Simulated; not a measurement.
# Y2Ni10, PBE: a self-consistent calculation at fixed positions

Program: an electronic-structure code (development build), plane waves with its own PAW datasets. The cell is a slab in vacuum. It was generated, and needn't be a real material.

## Input

Lengths are in Å, energies in eV and positions fractional. Keys for the starting density, mixing and convergence are left out.

```yaml
crystal:
  lattice:
    - [5.026378, 0.0, 0.0]
    - [0.029697, 4.037953, 0.0]
    - [0.0, 0.0, 25.00829624]
  atoms:
    - { symbol: "Y", position: [0.293848, 0.969372, 0.42707148] }
    - { symbol: "Y", position: [0.802984, 0.942518, 0.59562828] }
    - { symbol: Ni, position: [0.807254, 0.970943, 0.48084168] }
    - { symbol: Ni, position: [0.314006, 0.923302, 0.66011279] }
    - { symbol: Ni, position: [0.786437, 0.952792, 0.36810543] }
    - { symbol: Ni, position: [0.289357, 0.940759, 0.54153879] }
    - { symbol: Ni, position: [0.525543, 0.487348, 0.34195355] }
    - { symbol: Ni, position: [0.06188, 0.45951, 0.51203211] }
    - { symbol: Ni, position: [0.069776, 0.474231, 0.33988721] }
    - { symbol: Ni, position: [0.520045, 0.44954, 0.51674536] }
    - { symbol: Ni, position: [0.817257, 0.489334, 0.42812732] }
    - { symbol: Ni, position: [0.322228, 0.457297, 0.58866137] }
kpoints:
  mp_grid: { grid: [4, 5, 1], shift: [0.0, 0.0, 0.0] }
magnetization:
  spin_polarized: false
scf:
  occupations: { method: fermi_dirac }
  lower_state_search: "off"
hamiltonian:
  pseudopotentials: { kind: paw }
  xc: pbe
efield:
  axis: 3
  dipole_correction: true
basis:
  ecutwfc: 420
```

## Result

- Free energy: -66091.2949 eV per cell, -5507.6079 eV per atom (its zero depends on the PAW datasets)
- Energy extrapolated to zero smearing: -66090.9239 eV per cell
- Valence electrons: 202
- k-points at the start of the run: 11
- Spin: not polarised

Electrons near each atom are the smooth valence density's integral over a sphere (radii in Å: Y 1.40, Ni 1.38). The spheres may overlap, only waves up to 11 Å⁻¹ are summed, and the values aren't ionic charges.

| Atom | Electrons |
|---|---|
| Y 1 | 8.86 |
| Y 2 | 8.80 |
| Ni 3 | 17.74 |
| Ni 4 | 17.13 |
| Ni 5 | 17.56 |
| Ni 6 | 17.91 |
| Ni 7 | 17.42 |
| Ni 8 | 17.89 |
| Ni 9 | 17.39 |
| Ni 10 | 18.01 |
| Ni 11 | 17.72 |
| Ni 12 | 17.93 |

Long-wave Fourier components of the smooth valence density, as its integral over the cell times exp(-iG·r), in electrons:

| h k l | d, Å | Re | Im |
|---|---|---|---|
| 0 0 1 | 25.008 | -162 | -19.5 |
| 0 0 2 | 12.504 | 72.3 | 19.4 |
| 0 0 3 | 8.336 | 1.62 | 2.25 |
| 0 0 4 | 6.252 | -17.5 | -28.2 |
| 1 0 0 | 5.026 | -3.37 | -8.05 |
| 0 0 5 | 5.002 | -13.2 | 37.9 |
| 1 0 1 | 4.928 | 33.8 | -9.85 |
| 1 0 -1 | 4.928 | -32.1 | 17.1 |
| 1 0 2 | 4.664 | -43.9 | 24.2 |
| 1 0 -2 | 4.664 | 52.5 | -15.0 |
| 1 0 3 | 4.304 | 34.0 | -24.1 |
| 1 0 -3 | 4.304 | -48.8 | 10.2 |
| 0 0 6 | 4.168 | 44.2 | -25.6 |
| 0 1 0 | 4.038 | -18.7 | 6.35 |

This state isn't known to be the ground state.
